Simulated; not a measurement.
# Y3Ga3Mg3, a composed functional: a self-consistent calculation at fixed positions

Program: an electronic-structure code (development build), plane waves with its own PAW datasets. The cell is strained, with displaced atoms. It was generated, and needn't be a real material.

## Input

Lengths are in Å, energies in eV and positions fractional. Keys for the starting density, mixing and convergence are left out.

```yaml
crystal:
  lattice:
    - [3.66859, 6.291347, 0.029844]
    - [-3.697709, 6.308159, 0.009294]
    - [0.012497, 0.013742, 4.464704]
  atoms:
    - { symbol: "Y", position: [0.565838, 0.430032, 0.491774] }
    - { symbol: "Y", position: [0.415758, 0.011579, 0.503167] }
    - { symbol: "Y", position: [0.99315, 0.558388, 0.492438] }
    - { symbol: Ga, position: [0.339938, 0.337227, 0.011607] }
    - { symbol: Ga, position: [0.668446, 0.680318, 0.958567] }
    - { symbol: Ga, position: [0.00678, 0.995157, 0.487423] }
    - { symbol: Mg, position: [0.240135, 0.745936, 0.014949] }
    - { symbol: Mg, position: [0.75154, 0.01056, 0.979687] }
    - { symbol: Mg, position: [0.987166, 0.23285, 0.975311] }
kpoints:
  mp_grid: { grid: [3, 3, 4], shift: [0.0, 0.0, 0.0] }
magnetization:
  spin_polarized: false
scf:
  occupations: { method: gaussian, width: 0.0219 }
  lower_state_search: "off"
hamiltonian:
  pseudopotentials: { kind: paw }
  xc: { exchange: b88, correlation: pbe }
basis:
  ecutwfc: 420
```

## Result

- Free energy: -28747.6907 eV per cell, -3194.1879 eV per atom (its zero depends on the PAW datasets)
- Energy extrapolated to zero smearing: -28747.6902 eV per cell
- Valence electrons: 102
- k-points at the start of the run: 19
- Spin: not polarised

Electrons near each atom are the smooth valence density's integral over a sphere (radii in Å: Y 1.40, Ga 1.40, Mg 1.40). The spheres may overlap, only waves up to 11 Å⁻¹ are summed, and the values aren't ionic charges.

| Atom | Electrons |
|---|---|
| Y 1 | 8.83 |
| Y 2 | 8.81 |
| Y 3 | 8.83 |
| Ga 4 | 12.13 |
| Ga 5 | 12.08 |
| Ga 6 | 12.06 |
| Mg 7 | 8.99 |
| Mg 8 | 8.99 |
| Mg 9 | 8.99 |

Long-wave Fourier components of the smooth valence density, as its integral over the cell times exp(-iG·r), in electrons:

| h k l | d, Å | Re | Im |
|---|---|---|---|
| 0 1 0 | 6.372 | 2.77 | -0.84 |
| 1 0 0 | 6.346 | 2.26 | 0.02 |
| 1 1 0 | 6.300 | 3.44 | 0.90 |
| 0 0 1 | 4.465 | 12.7 | 2.14 |
| 1 -1 0 | 3.683 | 15.5 | 3.97 |
| 1 0 1 | 3.665 | -11.6 | 0.78 |
| 0 1 -1 | 3.659 | -4.80 | 0.10 |
| 1 2 0 | 3.656 | 16.3 | 1.13 |
| 0 1 1 | 3.653 | -6.83 | 0.73 |
| 1 1 1 | 3.653 | -1.91 | 0.08 |
| 2 1 0 | 3.641 | 17.2 | -7.65 |
| 1 0 -1 | 3.638 | -2.54 | 2.04 |
| 1 1 -1 | 3.632 | -8.30 | 5.22 |
| 0 2 0 | 3.186 | 5.05 | -1.41 |

This state isn't known to be the ground state.
